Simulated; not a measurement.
# Ru4La2, PBE: a self-consistent calculation at fixed positions

Program: an electronic-structure code (development build), plane waves with its own PAW datasets. The cell matches entry 1523459 of the Crystallography Open Database, at 1.008 times its volume per atom.

## Input

Lengths are in Å, energies in eV and positions fractional. Keys for the starting density, mixing and convergence are left out.

```yaml
crystal:
  lattice:
    - [0.0, 3.865481, 3.865481]
    - [3.865481, 0.0, 3.865481]
    - [3.865481, 3.865481, 0.0]
  atoms:
    - { symbol: Ru, position: [0.625, 0.625, 0.625] }
    - { symbol: Ru, position: [0.125, 0.625, 0.625] }
    - { symbol: Ru, position: [0.625, 0.625, 0.125] }
    - { symbol: Ru, position: [0.625, 0.125, 0.625] }
    - { symbol: La, position: [0.0, 0.0, 0.0] }
    - { symbol: La, position: [0.25, 0.25, 0.25] }
kpoints:
  mp_grid: { grid: [4, 4, 4], shift: [0.0, 0.0, 0.0] }
magnetization:
  spin_polarized: false
scf:
  occupations: { method: fermi_dirac }
  lower_state_search: "off"
hamiltonian:
  pseudopotentials: { kind: paw }
  xc: pbe
basis:
  ecutwfc: 420
```

## Result

- Free energy: -36015.5236 eV per cell, -6002.5873 eV per atom (its zero depends on the PAW datasets)
- Energy extrapolated to zero smearing: -36015.3653 eV per cell
- Valence electrons: 86
- k-points at the start of the run: 8
- Spin: not polarised

Electrons near each atom are the smooth valence density's integral over a sphere (radii in Å: Ru 1.40, La 1.40). The spheres may overlap, only waves up to 11 Å⁻¹ are summed, and the values aren't ionic charges.

| Atom | Electrons |
|---|---|
| Ru 1 | 15.15 |
| Ru 2 | 15.15 |
| Ru 3 | 15.15 |
| Ru 4 | 15.15 |
| La 5 | 8.39 |
| La 6 | 8.39 |

Long-wave Fourier components of the smooth valence density, as its integral over the cell times exp(-iG·r), in electrons:

| h k l | d, Å | Re | Im |
|---|---|---|---|
| 0 0 1 | 4.463 | -11.1 | 11.1 |
| 0 1 0 | 4.463 | -11.1 | 11.1 |
| 1 0 0 | 4.463 | -11.1 | 11.1 |
| 1 1 1 | 4.463 | -11.1 | -11.1 |
| 0 1 -1 | 2.733 | 6.57 | 0.00 |
| 1 0 -1 | 2.733 | 6.57 | 0.00 |
| 1 1 2 | 2.733 | 6.57 | 0.00 |
| 1 2 1 | 2.733 | 6.57 | 0.00 |
| 1 -1 0 | 2.733 | 6.57 | 0.00 |
| 2 1 1 | 2.733 | 6.57 | 0.00 |
| 0 1 2 | 2.331 | 12.6 | 12.6 |
| 0 2 1 | 2.331 | 12.6 | 12.6 |
| 1 0 2 | 2.331 | 12.6 | 12.6 |
| 1 1 -1 | 2.331 | 12.6 | -12.6 |

This state isn't known to be the ground state.
